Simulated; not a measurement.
# Au2Rb2I6, PBE: a self-consistent calculation at fixed positions

Program: an electronic-structure code (development build), plane waves with its own PAW datasets. The cell is a slab in vacuum. It was generated, and needn't be a real material.

## Input

Lengths are in Å, energies in eV and positions fractional. Keys for the starting density, mixing and convergence are left out.

```yaml
crystal:
  lattice:
    - [8.562213, 0.0, 0.0]
    - [-1.975407, -12.09955, 0.0]
    - [0.0, 0.0, 16.498772]
  atoms:
    - { symbol: Au, position: [0.398917, 0.374236, 0.182308] }
    - { symbol: Au, position: [0.389876, 0.872791, 0.182951] }
    - { symbol: Rb, position: [0.885934, 0.108414, 0.179069] }
    - { symbol: Rb, position: [0.894791, 0.639318, 0.182347] }
    - { symbol: I, position: [0.098907, 0.912211, 0.061323] }
    - { symbol: I, position: [0.668732, 0.84684, 0.057827] }
    - { symbol: I, position: [0.167001, 0.348351, 0.07297] }
    - { symbol: I, position: [0.607704, 0.4132, 0.065989] }
    - { symbol: I, position: [0.453791, 0.089045, 0.18841] }
    - { symbol: I, position: [0.313335, 0.649768, 0.184358] }
kpoints:
  mp_grid: { grid: [2, 2, 1], shift: [0.5, 0.5, 0.0] }
magnetization:
  spin_polarized: false
scf:
  occupations: { method: fermi_dirac }
  lower_state_search: "off"
hamiltonian:
  pseudopotentials: { kind: paw }
  xc: pbe
basis:
  ecutwfc: 420
```

## Result

- Free energy: -77914.2410 eV per cell, -7791.4241 eV per atom (its zero depends on the PAW datasets)
- Energy extrapolated to zero smearing: -77914.1185 eV per cell
- Valence electrons: 158
- k-points at the start of the run: 2
- Spin: not polarised

Electrons near each atom are the smooth valence density's integral over a sphere (radii in Å: Au 1.40, Rb 1.40, I 1.40). The spheres may overlap, only waves up to 11 Å⁻¹ are summed, and the values aren't ionic charges.

| Atom | Electrons |
|---|---|
| Au 1 | 17.71 |
| Au 2 | 17.70 |
| Rb 3 | 7.42 |
| Rb 4 | 7.43 |
| I 5 | 14.97 |
| I 6 | 14.97 |
| I 7 | 15.05 |
| I 8 | 15.06 |
| I 9 | 15.08 |
| I 10 | 15.06 |

Long-wave Fourier components of the smooth valence density, as the integral over the cell of the density times exp(-iG·r), in electrons:

| h k l | d, Å | Re | Im |
|---|---|---|---|
| 0 0 1 | 16.499 | 97.1 | -106 |
| 0 1 0 | 12.100 | 5.17 | 6.09 |
| 0 1 1 | 9.757 | 6.13 | -0.46 |
| 0 1 -1 | 9.757 | -1.73 | 6.73 |
| 1 0 0 | 8.450 | -36.8 | -30.5 |
| 0 0 2 | 8.249 | -11.9 | -107 |
| 1 0 1 | 7.521 | -42.7 | 22.2 |
| 1 0 -1 | 7.521 | 15.0 | -44.3 |
| 1 -1 0 | 7.520 | 7.14 | -0.10 |
| 1 -1 1 | 6.843 | 16.2 | 6.11 |
| 1 -1 -1 | 6.843 | 15.3 | -6.60 |
| 0 1 2 | 6.816 | 0.21 | -2.75 |
| 0 1 -2 | 6.816 | -4.17 | -0.04 |
| 1 1 0 | 6.457 | 1.39 | 9.01 |

This state isn't known to be the ground state.
